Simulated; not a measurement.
# Rh2Ti2, HSE06: a self-consistent calculation at fixed positions

Program: an electronic-structure code (development build), plane waves with its own PAW datasets. The cell is strained, with displaced atoms. It was generated, and needn't be a real material.

## Input

Lengths are in Å, energies in eV and positions fractional. Keys for the starting density, mixing and convergence are left out.

```yaml
crystal:
  lattice:
    - [5.827808, -0.054007, -0.011153]
    - [-0.027004, 2.931399, -0.00556]
    - [-0.006252, -0.006233, 3.25532]
  atoms:
    - { symbol: Rh, position: [0.005697, 0.97168, 0.981989] }
    - { symbol: Rh, position: [0.510321, 0.052255, 0.02373] }
    - { symbol: Ti, position: [0.243808, 0.53022, 0.500087] }
    - { symbol: Ti, position: [0.776839, 0.521433, 0.480229] }
kpoints:
  mp_grid: { grid: [2, 5, 4], shift: [0, 0, 0] }
magnetization:
  spin_polarized: false
scf:
  occupations: { method: fermi_dirac }
hamiltonian:
  pseudopotentials: { kind: paw }
  xc: hse06
basis:
  ecutwfc: 420
```

## Result

The hybrid ran on the mesh above. Its free energy and density were then corrected to a 3×6×6 mesh, by adding the change that a PBE run showed between the two meshes.

- Free energy: -17810.5050 eV per cell, -4452.6262 eV per atom (its zero depends on the PAW datasets)
- Valence electrons: 58
- k-points at the start of the run: 22
- Spin: not polarised

Electrons near each atom are the smooth valence density's integral over a sphere (radii in Å: Rh 1.40, Ti 1.40). The spheres may overlap, only waves up to 11 Å⁻¹ are summed, and the values aren't ionic charges.

| Atom | Electrons |
|---|---|
| Rh 1 | 16.77 |
| Rh 2 | 16.53 |
| Ti 3 | 11.21 |
| Ti 4 | 11.28 |

Long-wave Fourier components of the smooth valence density, as its integral over the cell times exp(-iG·r), in electrons:

| h k l | d, Å | Re | Im |
|---|---|---|---|
| 1 0 0 | 5.827 | 2.13 | 0.30 |
| 0 0 1 | 3.255 | 7.32 | -1.38 |
| 0 1 0 | 2.931 | 6.33 | 0.79 |
| 2 0 0 | 2.913 | 7.15 | -0.32 |
| 1 0 -1 | 2.847 | -2.36 | -2.12 |
| 1 0 1 | 2.837 | -0.38 | 2.98 |
| 1 -1 0 | 2.638 | -1.58 | -4.72 |
| 1 1 0 | 2.599 | -0.33 | 5.18 |
| 0 1 -1 | 2.182 | 25.2 | -3.20 |
| 2 0 -1 | 2.175 | 24.7 | -3.16 |
| 0 1 1 | 2.174 | 24.2 | -2.33 |
| 2 0 1 | 2.167 | 24.9 | -2.44 |
| 2 -1 0 | 2.086 | 23.5 | -0.05 |
| 1 -1 1 | 2.051 | 0.69 | -1.35 |

This state isn't known to be the ground state.
